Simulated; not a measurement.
# Pd2Pb4, PBE: a self-consistent calculation at fixed positions

Program: an electronic-structure code (development build), plane waves with its own PAW datasets. The cell is strained, with displaced atoms. It was generated, and needn't be a real material.

## Input

Lengths are in Å, energies in eV and positions fractional. Keys for the starting density, mixing and convergence are left out.

```yaml
crystal:
  lattice:
    - [-3.548796, 3.538158, 3.02149]
    - [3.524109, -3.534107, 2.987731]
    - [3.545621, 3.530931, -3.016732]
  atoms:
    - { symbol: Pd, position: [0.289316, 0.301531, 0.030515] }
    - { symbol: Pd, position: [0.801349, 0.783591, 0.070535] }
    - { symbol: Pb, position: [0.671094, 0.162479, 0.809244] }
    - { symbol: Pb, position: [0.179211, 0.345357, 0.487963] }
    - { symbol: Pb, position: [0.310582, 0.808279, 0.158841] }
    - { symbol: Pb, position: [0.858051, 0.679566, 0.51078] }
kpoints:
  mp_grid: { grid: [4, 4, 4], shift: [0.5, 0.0, 0.0] }
magnetization:
  spin_polarized: false
scf:
  occupations: { method: fermi_dirac }
  lower_state_search: "off"
hamiltonian:
  pseudopotentials: { kind: paw }
  xc: pbe
basis:
  ecutwfc: 420
```

## Result

- Free energy: -61572.2370 eV per cell, -10262.0395 eV per atom (its zero depends on the PAW datasets)
- Energy extrapolated to zero smearing: -61572.1868 eV per cell
- Valence electrons: 92
- k-points at the start of the run: 32
- Spin: not polarised

Electrons near each atom are the smooth valence density's integral over a sphere (radii in Å: Pd 1.40, Pb 1.40). The spheres may overlap, only waves up to 11 Å⁻¹ are summed, and the values aren't ionic charges.

| Atom | Electrons |
|---|---|
| Pd 1 | 17.21 |
| Pd 2 | 17.24 |
| Pb 3 | 11.95 |
| Pb 4 | 12.00 |
| Pb 5 | 12.02 |
| Pb 6 | 12.00 |

Long-wave Fourier components of the smooth valence density, as the integral over the cell of the density times exp(-iG·r), in electrons:

| h k l | d, Å | Re | Im |
|---|---|---|---|
| 1 -1 0 | 5.001 | 18.9 | -0.18 |
| 0 0 1 | 4.997 | 17.0 | -8.57 |
| 1 0 -1 | 4.597 | 0.40 | 0.54 |
| 1 0 0 | 4.582 | 3.26 | -2.12 |
| 0 1 -1 | 4.575 | -6.20 | -1.10 |
| 0 1 0 | 4.560 | -2.76 | 2.09 |
| 1 -1 -1 | 3.535 | 8.26 | 9.16 |
| 1 -1 1 | 3.534 | 8.91 | -8.70 |
| 1 1 -1 | 3.005 | 6.78 | 3.15 |
| 2 -1 -1 | 2.808 | -22.2 | 2.87 |
| 1 0 -2 | 2.805 | 14.7 | -4.24 |
| 2 -1 0 | 2.804 | 22.1 | -2.91 |
| 0 1 -2 | 2.800 | -28.3 | -0.24 |
| 1 0 1 | 2.794 | -18.8 | -3.27 |

This state isn't known to be the ground state.
